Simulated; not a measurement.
# NbBr, r2SCAN with spin-orbit coupling: a self-consistent calculation at fixed positions

Program: an electronic-structure code (development build), plane waves with its own PAW datasets. The cell is a known structure type with other elements put in, then strained and with its atoms displaced. It was generated, and needn't be a real material.

## Input

Lengths are in Å, energies in eV and positions fractional. Keys for the starting density, mixing and convergence are left out.

```yaml
crystal:
  lattice:
    - [0.00191, 2.854079, 2.860785]
    - [2.853208, 0.002715, 2.85998]
    - [2.855166, 2.855233, 0.000757]
  atoms:
    - { symbol: Nb, position: [0.003555, 0.000398, 0.007584] }
    - { symbol: Br, position: [0.50208, 0.524542, 0.474377] }
kpoints:
  mp_grid: { grid: [6, 6, 6], shift: [0.0, 0.0, 0.0] }
magnetization:
  noncollinear: true
  spin_orbit: true
scf:
  occupations: { method: fermi_dirac, width: 0.0356 }
hamiltonian:
  pseudopotentials: { kind: paw_fr }
  xc: r2scan
basis:
  ecutwfc: 500
```

## Result

- Free energy: -7345.4440 eV per cell, -3672.7220 eV per atom (its zero depends on the PAW datasets)
- Energy extrapolated to zero smearing: -7345.4365 eV per cell
- Valence electrons: 20
- k-points at the start of the run: 112
- Spin: spinor wavefunctions, with every site's spin moment under 0.01 μB

Electrons near each atom are the smooth valence density's integral over a sphere (radii in Å: Nb 1.40, Br 1.40). The spheres may overlap, only waves up to 11 Å⁻¹ are summed, and the values aren't ionic charges.

| Atom | Electrons |
|---|---|
| Nb 1 | 11.13 |
| Br 2 | 6.24 |

Long-wave Fourier components of the smooth valence density, as its integral over the cell times exp(-iG·r), in electrons:

| h k l | d, Å | Re | Im |
|---|---|---|---|
| 1 1 1 | 3.299 | 4.17 | -0.53 |
| 0 0 1 | 3.298 | 4.22 | -0.92 |
| 1 0 0 | 3.296 | 4.19 | -0.13 |
| 0 1 0 | 3.295 | 4.23 | 0.51 |
| 1 1 0 | 2.860 | 8.91 | -0.57 |
| 1 0 1 | 2.853 | 8.87 | -0.09 |
| 0 1 1 | 2.853 | 8.91 | -0.31 |
| 2 1 1 | 2.021 | 4.66 | -0.38 |
| 1 0 -1 | 2.020 | 4.66 | -0.04 |
| 1 2 1 | 2.020 | 4.66 | -0.42 |
| 0 1 -1 | 2.019 | 4.63 | -0.08 |
| 1 1 2 | 2.019 | 4.63 | -0.34 |
| 1 -1 0 | 2.016 | 4.65 | 0.04 |
| 2 2 1 | 1.724 | 2.50 | -0.27 |

A later search on this cell and these settings reached a lower state, so the state above isn't the ground state.
